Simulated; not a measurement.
# ClSe, r2SCAN: a self-consistent calculation at fixed positions

Program: an electronic-structure code (development build), plane waves with its own PAW datasets. The cell is a known structure type with other elements put in, at an estimated volume. It was generated, and needn't be a real material.

## Input

Lengths are in Å, energies in eV and positions fractional. Keys for the starting density, mixing and convergence are left out.

```yaml
crystal:
  lattice:
    - [0.0, 2.930769, 2.930769]
    - [2.930769, 0.0, 2.930769]
    - [2.930769, 2.930769, 0.0]
  atoms:
    - { symbol: Cl, position: [0.0, 0.0, 0.0] }
    - { symbol: Se, position: [0.5, 0.5, 0.5] }
kpoints:
  mp_grid: { grid: [5, 5, 5], shift: [0.0, 0.0, 0.0] }
magnetization:
  spin_polarized: false
scf:
  occupations: { method: fermi_dirac, width: 0.038 }
  lower_state_search: "off"
hamiltonian:
  pseudopotentials: { kind: paw }
  xc: r2scan
basis:
  ecutwfc: 500
```

## Result

- Free energy: -6560.2366 eV per cell, -3280.1183 eV per atom (its zero depends on the PAW datasets)
- Energy extrapolated to zero smearing: -6560.2286 eV per cell
- Valence electrons: 23
- k-points at the start of the run: 10
- Spin: not polarised

Electrons near each atom are the smooth valence density's integral over a sphere (radii in Å: Cl 1.28, Se 1.40). The spheres may overlap, only waves up to 11 Å⁻¹ are summed, and the values aren't ionic charges.

| Atom | Electrons |
|---|---|
| Cl 1 | 5.98 |
| Se 2 | 14.53 |

Long-wave Fourier components of the smooth valence density, as the integral over the cell of the density times exp(-iG·r), in electrons:

| h k l | d, Å | Re | Im |
|---|---|---|---|
| 0 0 1 | 3.384 | -7.59 | 0.00 |
| 0 1 0 | 3.384 | -7.59 | 0.00 |
| 1 0 0 | 3.384 | -7.59 | 0.00 |
| 1 1 1 | 3.384 | -7.59 | 0.00 |
| 0 1 1 | 2.931 | 13.9 | 0.00 |
| 1 0 1 | 2.931 | 13.9 | 0.00 |
| 1 1 0 | 2.931 | 13.9 | 0.00 |
| 0 1 -1 | 2.072 | 9.57 | 0.00 |
| 1 0 -1 | 2.072 | 9.57 | 0.00 |
| 1 1 2 | 2.072 | 9.57 | 0.00 |
| 1 2 1 | 2.072 | 9.57 | 0.00 |
| 1 -1 0 | 2.072 | 9.57 | 0.00 |
| 2 1 1 | 2.072 | 9.57 | 0.00 |
| 0 1 2 | 1.767 | -6.06 | 0.00 |

This state isn't known to be the ground state.
